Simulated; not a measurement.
# Fe2Mn4O8, PBE +U: a self-consistent calculation at fixed positions

Program: an electronic-structure code (development build), plane waves with its own PAW datasets. The cell is a known structure type with other elements put in, at an estimated volume. It was generated, and needn't be a real material.

## Input

Lengths are in Å, energies in eV and positions fractional. Keys for the starting density, mixing and convergence are left out.

```yaml
crystal:
  lattice:
    - [0.0, 5.68641888, 0.0]
    - [5.68641888, 0.0, 0.0]
    - [2.84320893, 2.84320893, -4.60910685]
  atoms:
    - { symbol: Fe, position: [0.0, 0.0, 0.0], spin: 4.0 }
    - { symbol: Fe, position: [0.75, 0.25, 0.5], spin: 4.0 }
    - { symbol: Mn, position: [0.875, 0.625, 0.75], spin: 4.5 }
    - { symbol: Mn, position: [0.375, 0.625, 0.25], spin: 4.5 }
    - { symbol: Mn, position: [0.375, 0.625, 0.75], spin: 4.5 }
    - { symbol: Mn, position: [0.375, 0.125, 0.25], spin: 4.5 }
    - { symbol: O, position: [0.624, 0.377, 0.246] }
    - { symbol: O, position: [0.127, 0.38, 0.746] }
    - { symbol: O, position: [0.13, 0.377, 0.246] }
    - { symbol: O, position: [0.127, 0.874, 0.746] }
    - { symbol: O, position: [0.126, 0.873, 0.254] }
    - { symbol: O, position: [0.623, 0.376, 0.754] }
    - { symbol: O, position: [0.62, 0.873, 0.254] }
    - { symbol: O, position: [0.623, 0.87, 0.754] }
kpoints:
  mp_grid: { grid: [4, 4, 4], shift: [0.0, 0.0, 0.5] }
magnetization:
  spin_polarized: true
scf:
  occupations: { method: fermi_dirac, width: 0.0242 }
hamiltonian:
  pseudopotentials: { kind: paw }
  xc: pbe
  hubbard:
    projectors: atomic
    sites:
      - { species: Fe, l: d, u_eff: 6.35 }
      - { species: Mn, l: d, u_eff: 1.12 }
basis:
  ecutwfc: 420
```

## Result

- Free energy: -29088.0093 eV per cell, -2077.7149 eV per atom (its zero depends on the PAW datasets)
- Energy extrapolated to zero smearing: -29088.0093 eV per cell
- Valence electrons: 140
- k-points at the start of the run: 32 (the crystal's symmetry wasn't imposed)
- Spin: collinear
- Total spin moment of the cell: about 0.0 μB

Electrons near each atom are the smooth valence density's integral over a sphere (radii in Å: Fe 1.40, Mn 1.40, O 0.95). The spheres may overlap, only waves up to 11 Å⁻¹ are summed, and the values aren't ionic charges. The spin moments are the program's own, from other spheres that don't overlap.

| Atom | Electrons | Spin moment, μB |
|---|---|---|
| Fe 1 | 16.51 | 3.15 |
| Fe 2 | 16.51 | 3.15 |
| Mn 3 | 14.73 | -3.27 |
| Mn 4 | 14.72 | -3.27 |
| Mn 5 | 14.70 | 3.36 |
| Mn 6 | 14.72 | -3.27 |
| O 7 | 5.74 | -0.04 |
| O 8 | 5.74 | -0.03 |
| O 9 | 5.74 | 0.07 |
| O 10 | 5.74 | -0.03 |
| O 11 | 5.74 | -0.04 |
| O 12 | 5.74 | -0.03 |
| O 13 | 5.74 | 0.07 |
| O 14 | 5.74 | -0.03 |

Long-wave Fourier components of the smooth valence density, as its integral over the cell times exp(-iG·r), in electrons:

| h k l | d, Å | Re | Im |
|---|---|---|---|
| 0 1 0 | 4.840 | -4.65 | 4.65 |
| 1 0 0 | 4.840 | -4.64 | -4.64 |
| 0 1 1 | 4.840 | -4.65 | -4.65 |
| 1 0 1 | 4.840 | -4.66 | 4.66 |
| 1 -1 0 | 4.021 | 0.00 | -0.02 |
| 1 1 1 | 4.021 | 0.00 | -0.02 |
| 1 1 0 | 3.030 | 22.7 | 0.00 |
| 1 -1 1 | 3.030 | 22.7 | 0.00 |
| 1 -1 -1 | 3.030 | 22.7 | 0.00 |
| 1 1 2 | 3.030 | 22.7 | 0.00 |
| 0 2 1 | 2.843 | 21.8 | 0.00 |
| 2 0 1 | 2.843 | 21.9 | 0.00 |
| 0 1 -1 | 2.703 | 24.1 | 24.1 |
| 1 0 -1 | 2.703 | 24.1 | -24.1 |

This state isn't known to be the ground state.
